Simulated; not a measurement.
# Cr5Os2, PBEsol: a self-consistent calculation at fixed positions

Program: an electronic-structure code (development build), plane waves with its own PAW datasets. The cell is a crystal's, with a point defect. It was generated, and needn't be a real material.

## Input

Lengths are in Å, energies in eV and positions fractional. Keys for the starting density, mixing and convergence are left out.

```yaml
crystal:
  lattice:
    - [4.706407, 0.043166, -0.012227]
    - [0.043166, 4.713495, -0.014513]
    - [-0.012227, -0.014513, 4.880106]
  atoms:
    - { symbol: Cr, position: [0.237191, 0.982139, 0.524999], spin: 3, spin_axis: [-0.34741, -0.71558, -0.60601] }
    - { symbol: Cr, position: [0.733764, 0.993802, 0.433106], spin: 3, spin_axis: [0.28815, -0.81112, -0.50898] }
    - { symbol: Cr, position: [0.528512, 0.216386, 0.98796], spin: 3, spin_axis: [0.10227, -0.31625, -0.94315] }
    - { symbol: Cr, position: [0.013057, 0.505981, 0.757303], spin: 3, spin_axis: [-0.49292, 0.76158, 0.42074] }
    - { symbol: Cr, position: [0.007156, 0.479969, 0.250298], spin: 3, spin_axis: [0.32387, -0.7977, -0.50871] }
    - { symbol: Os, position: [0.976283, 0.996967, 0.976536], spin: 2, spin_axis: [-0.47426, 0.1716, -0.8635] }
    - { symbol: Os, position: [0.522924, 0.527573, 0.47698], spin: 2, spin_axis: [0.49993, 0.58159, 0.64173] }
kpoints:
  mp_grid: { grid: [4, 4, 4], shift: [0.0, 0.0, 0.5] }
magnetization:
  noncollinear: true
  spin_orbit: false
scf:
  occupations: { method: fermi_dirac }
hamiltonian:
  pseudopotentials: { kind: paw }
  xc: pbesol
basis:
  ecutwfc: 420
```

## Result

- Free energy: -39243.2286 eV per cell, -5606.1755 eV per atom (its zero depends on the PAW datasets)
- Energy extrapolated to zero smearing: -39243.0805 eV per cell
- Valence electrons: 102
- k-points at the start of the run: 64
- Spin: spinor wavefunctions
- Total spin moment of the cell: about (0.3, -0.5, -1.2) μB

Electrons near each atom are the smooth valence density's integral over a sphere (radii in Å: Cr 1.40, Os 1.40). The spheres may overlap, only waves up to 11 Å⁻¹ are summed, and the values aren't ionic charges. The spin moments are the program's own, under a smooth weight round each atom that overlaps its neighbours', so an atom can show some of a neighbour's spin and they needn't add up to the total.

| Atom | Electrons | Spin moment (x, y, z), μB |
|---|---|---|
| Cr 1 | 13.63 | -0.07, 0.11, 0.29 |
| Cr 2 | 13.79 | -0.01, 0.02, 0.05 |
| Cr 3 | 13.39 | 0.32, -0.55, -1.43 |
| Cr 4 | 13.57 | -0.07, 0.13, 0.33 |
| Cr 5 | 13.60 | 0.09, -0.16, -0.41 |
| Os 6 | 14.98 | -0.01, 0.02, 0.06 |
| Os 7 | 14.85 | -0.01, 0.02, 0.06 |

Long-wave Fourier components of the smooth valence density, as its integral over the cell times exp(-iG·r), in electrons:

| h k l | d, Å | Re | Im |
|---|---|---|---|
| 0 0 1 | 4.880 | -10.1 | -2.07 |
| 0 1 0 | 4.713 | 2.64 | -8.20 |
| 1 0 0 | 4.706 | 11.5 | 4.26 |
| 0 1 -1 | 3.400 | 3.17 | -13.3 |
| 1 0 -1 | 3.396 | 4.59 | -0.09 |
| 0 1 1 | 3.380 | 1.71 | -12.3 |
| 1 0 1 | 3.379 | 16.4 | 5.28 |
| 1 1 0 | 3.361 | -0.27 | 8.96 |
| 1 -1 0 | 3.300 | -4.75 | -5.38 |
| 1 1 -1 | 2.778 | -2.79 | 12.5 |
| 1 1 1 | 2.758 | 1.08 | 14.1 |
| 1 -1 1 | 2.734 | 3.51 | -6.63 |
| 1 -1 -1 | 2.733 | -9.51 | -6.30 |
| 0 0 2 | 2.440 | 18.4 | 9.51 |

This state isn't known to be the ground state.
